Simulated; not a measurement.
# LaBAl2Ru2, revPBE: a self-consistent calculation at fixed positions

Program: an electronic-structure code (development build), plane waves with its own PAW datasets. The cell is strained, with displaced atoms. It was generated, and needn't be a real material.

## Input

Lengths are in Å, energies in eV and positions fractional. Keys for the starting density, mixing and convergence are left out.

```yaml
crystal:
  lattice:
    - [4.397523, 0.08178, -0.094333]
    - [0.08178, 4.194785, 0.015883]
    - [-0.126837, 0.021356, 5.878933]
  atoms:
    - { symbol: La, position: [0.992972, 0.999927, 0.493014] }
    - { symbol: B, position: [0.991261, 0.00839, 0.993687] }
    - { symbol: Al, position: [0.488043, 0.497331, 0.250114] }
    - { symbol: Al, position: [0.500189, 0.499963, 0.742403] }
    - { symbol: Ru, position: [0.99018, 0.49732, 0.002495], spin: 2, spin_axis: [-0.0206, 0.81315, 0.58169] }
    - { symbol: Ru, position: [0.496961, 0.999072, 0.99642], spin: 2, spin_axis: [-0.97117, -0.22388, 0.0819] }
kpoints:
  mp_grid: { grid: [4, 4, 3], shift: [0.0, 0.0, 0.5] }
magnetization:
  noncollinear: true
  spin_orbit: false
scf:
  occupations: { method: fermi_dirac }
hamiltonian:
  pseudopotentials: { kind: paw }
  xc: revpbe
basis:
  ecutwfc: 420
```

## Result

- Free energy: -19264.1343 eV per cell, -3210.6890 eV per atom (its zero depends on the PAW datasets)
- Energy extrapolated to zero smearing: -19264.0811 eV per cell
- Valence electrons: 52
- k-points at the start of the run: 26
- Spin: spinor wavefunctions, with every site's spin moment under 0.01 μB

Electrons near each atom are the smooth valence density's integral over a sphere (radii in Å: La 1.40, B 1.15, Al 1.40, Ru 1.40). The spheres may overlap, only waves up to 11 Å⁻¹ are summed, and the values aren't ionic charges.

| Atom | Electrons |
|---|---|
| La 1 | 8.17 |
| B 2 | 2.98 |
| Al 3 | 2.24 |
| Al 4 | 2.21 |
| Ru 5 | 15.34 |
| Ru 6 | 15.29 |

Long-wave Fourier components of the smooth valence density, as its integral over the cell times exp(-iG·r), in electrons:

| h k l | d, Å | Re | Im |
|---|---|---|---|
| 0 0 1 | 5.875 | 22.1 | -0.18 |
| 1 0 0 | 4.392 | 5.74 | 0.84 |
| 0 1 0 | 4.192 | 5.64 | -0.27 |
| 1 0 -1 | 3.593 | -3.42 | 0.94 |
| 1 0 1 | 3.447 | -3.31 | -0.23 |
| 0 1 1 | 3.427 | -3.25 | 0.06 |
| 0 1 -1 | 3.399 | -3.18 | -0.48 |
| 1 1 0 | 3.092 | -13.2 | -0.80 |
| 1 -1 0 | 2.976 | -13.0 | -0.20 |
| 0 0 2 | 2.937 | 22.9 | 0.52 |
| 1 1 -1 | 2.764 | -20.1 | -0.91 |
| 1 1 1 | 2.710 | -19.5 | -1.21 |
| 1 -1 -1 | 2.694 | -19.5 | -0.35 |
| 1 -1 1 | 2.618 | -18.7 | -0.64 |

This state isn't known to be the ground state.
